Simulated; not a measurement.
# LiBC4N4, a composed functional: a self-consistent calculation at fixed positions

Program: an electronic-structure code (development build), plane waves with its own PAW datasets. The cell is strained, with displaced atoms. It was generated, and needn't be a real material.

## Input

Lengths are in Å, energies in eV and positions fractional. Keys for the starting density, mixing and convergence are left out.

```yaml
crystal:
  lattice:
    - [5.700861, 0.057028, 0.017445]
    - [0.057028, 5.625268, 0.008102]
    - [0.017445, 0.008102, 5.571165]
  atoms:
    - { symbol: Li, position: [0.49835, 0.500518, 0.500211] }
    - { symbol: B, position: [0.999382, 0.001278, 0.996565] }
    - { symbol: C, position: [0.83208, 0.167505, 0.166699] }
    - { symbol: C, position: [0.163928, 0.166182, 0.830204] }
    - { symbol: C, position: [0.167903, 0.834849, 0.168021] }
    - { symbol: C, position: [0.826209, 0.836006, 0.833051] }
    - { symbol: "N", position: [0.712387, 0.287281, 0.290702] }
    - { symbol: "N", position: [0.287663, 0.286594, 0.713341] }
    - { symbol: "N", position: [0.288446, 0.714719, 0.284713] }
    - { symbol: "N", position: [0.713205, 0.712231, 0.713724] }
kpoints:
  mp_grid: { grid: [2, 2, 2], shift: [0, 0, 0] }
magnetization:
  spin_polarized: false
scf:
  occupations: { method: fermi_dirac }
hamiltonian:
  pseudopotentials: { kind: paw }
  xc:
    exchange: pbe
    correlation: pbe
    exx: { coeff: 0.121, omega: 0.219 }
basis:
  ecutwfc: 420
```

## Result

The hybrid ran on the mesh above. Its free energy and density were then corrected to a 3×3×3 mesh, by adding the change that a PBE run showed between the two meshes.

- Free energy: -2899.9635 eV per cell, -289.9964 eV per atom (its zero depends on the PAW datasets)
- Valence electrons: 42
- k-points at the start of the run: 8
- Spin: not polarised

Electrons near each atom are the smooth valence density's integral over a sphere (radii in Å: Li 1.40, B 1.15, C 1.06, N 1.02). The spheres may overlap, only waves up to 11 Å⁻¹ are summed, and the values aren't ionic charges.

| Atom | Electrons |
|---|---|
| Li 1 | 3.09 |
| B 2 | 3.66 |
| C 3 | 4.66 |
| C 4 | 4.63 |
| C 5 | 4.71 |
| C 6 | 4.65 |
| N 7 | 5.25 |
| N 8 | 5.23 |
| N 9 | 5.29 |
| N 10 | 5.25 |

Long-wave Fourier components of the smooth valence density, as its integral over the cell times exp(-iG·r), in electrons:

| h k l | d, Å | Re | Im |
|---|---|---|---|
| 1 0 0 | 5.700 | 2.12 | 0.10 |
| 0 1 0 | 5.624 | 2.39 | -0.05 |
| 0 0 1 | 5.571 | 2.18 | 0.08 |
| 1 1 0 | 4.044 | 7.70 | -0.18 |
| 1 0 1 | 3.996 | 7.47 | 0.04 |
| 1 0 -1 | 3.972 | 7.66 | -0.07 |
| 1 -1 0 | 3.964 | 7.58 | 0.16 |
| 0 1 1 | 3.964 | 7.68 | 0.16 |
| 0 1 -1 | 3.953 | 7.51 | 0.10 |
| 1 1 1 | 3.283 | 0.57 | -19.7 |
| 1 1 -1 | 3.263 | 0.59 | 19.6 |
| 1 -1 1 | 3.233 | 0.47 | 19.7 |
| 1 -1 -1 | 3.226 | 0.75 | -19.3 |
| 2 0 0 | 2.850 | -12.7 | -0.03 |

This state isn't known to be the ground state.
